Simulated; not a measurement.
# Fe4O4H4F4, PBE: a self-consistent calculation at fixed positions

Program: an electronic-structure code (development build), plane waves with its own PAW datasets. The cell is a known structure type with other elements put in, at an estimated volume. It was generated, and needn't be a real material.

## Input

Lengths are in Å, energies in eV and positions fractional. Keys for the starting density, mixing and convergence are left out.

```yaml
crystal:
  lattice:
    - [9.81648598, 0.0, 0.0]
    - [0.0, 2.98727151, 0.0]
    - [0.0, 0.0, 4.52673612]
  symmetry: { detect: false, time_reversal: true }
  atoms:
    - { symbol: Fe, position: [0.13816, 0.75, 0.5313], spin: 4.0 }
    - { symbol: Fe, position: [0.36184, 0.25, 0.0313], spin: 4.0 }
    - { symbol: Fe, position: [0.63816, 0.75, 0.9687], spin: 4.0 }
    - { symbol: Fe, position: [0.86184, 0.25, 0.4687], spin: 4.0 }
    - { symbol: O, position: [0.449, 0.75, 0.787] }
    - { symbol: O, position: [0.051, 0.25, 0.287] }
    - { symbol: O, position: [0.949, 0.75, 0.713] }
    - { symbol: O, position: [0.551, 0.25, 0.213] }
    - { symbol: H, position: [0.9394, 0.75, 0.9029] }
    - { symbol: H, position: [0.5606, 0.25, 0.4029] }
    - { symbol: H, position: [0.4394, 0.75, 0.5971] }
    - { symbol: H, position: [0.0606, 0.25, 0.0971] }
    - { symbol: F, position: [0.204, 0.25, 0.774] }
    - { symbol: F, position: [0.296, 0.75, 0.274] }
    - { symbol: F, position: [0.704, 0.25, 0.726] }
    - { symbol: F, position: [0.796, 0.75, 0.226] }
kpoints:
  mp_grid: { grid: [2, 6, 4], shift: [0.0, 0.0, 0.0] }
magnetization:
  spin_polarized: true
scf:
  occupations: { method: fermi_dirac }
  lower_state_search: standard
hamiltonian:
  pseudopotentials: { kind: paw }
  xc: pbe
basis:
  ecutwfc: 420
```

## Result

- Free energy: -23484.6979 eV per cell, -1467.7936 eV per atom (its zero depends on the PAW datasets)
- Energy extrapolated to zero smearing: -23484.5168 eV per cell
- Valence electrons: 120
- k-points at the start of the run: 28
- Spin: collinear
- Total spin moment of the cell: about 0.0 μB

Electrons near each atom are the smooth valence density's integral over a sphere (radii in Å: Fe 1.40, O 0.95, H 0.66, F 0.96). The spheres may overlap, only waves up to 11 Å⁻¹ are summed, and the values aren't ionic charges. The spin moments are the program's own, from other spheres that don't overlap.

| Atom | Electrons | Spin moment, μB |
|---|---|---|
| Fe 1 | 16.07 | -3.23 |
| Fe 2 | 16.07 | 3.23 |
| Fe 3 | 16.07 | 3.23 |
| Fe 4 | 16.07 | -3.23 |
| O 5 | 6.03 | 0.05 |
| O 6 | 6.03 | -0.05 |
| O 7 | 6.03 | -0.05 |
| O 8 | 6.03 | 0.05 |
| H 9 | 1.37 | 0.00 |
| H 10 | 1.37 | 0.00 |
| H 11 | 1.37 | 0.00 |
| H 12 | 1.37 | 0.00 |
| F 13 | 6.81 | -0.03 |
| F 14 | 6.81 | 0.03 |
| F 15 | 6.81 | 0.03 |
| F 16 | 6.81 | -0.03 |

Long-wave Fourier components of the smooth valence density, as its integral over the cell times exp(-iG·r), in electrons:

| h k l | d, Å | Re | Im |
|---|---|---|---|
| 2 0 0 | 4.908 | -10.7 | 0.00 |
| 1 0 1 | 4.111 | -34.5 | 0.00 |
| 1 0 -1 | 4.111 | -34.5 | 0.00 |
| 2 0 1 | 3.328 | 9.39 | 0.00 |
| 2 0 -1 | 3.328 | -9.39 | 0.00 |
| 3 0 1 | 2.652 | 31.8 | 0.00 |
| 3 0 -1 | 2.652 | 31.8 | 0.00 |
| 2 1 0 | 2.552 | 19.1 | 0.00 |
| 2 -1 0 | 2.552 | -19.1 | 0.00 |
| 0 1 1 | 2.493 | -5.03 | 0.00 |
| 0 1 -1 | 2.493 | 5.03 | 0.00 |
| 4 0 0 | 2.454 | -25.9 | 0.00 |
| 1 1 1 | 2.417 | -31.8 | 0.00 |
| 1 1 -1 | 2.417 | -31.8 | 0.00 |

This state isn't known to be the ground state.
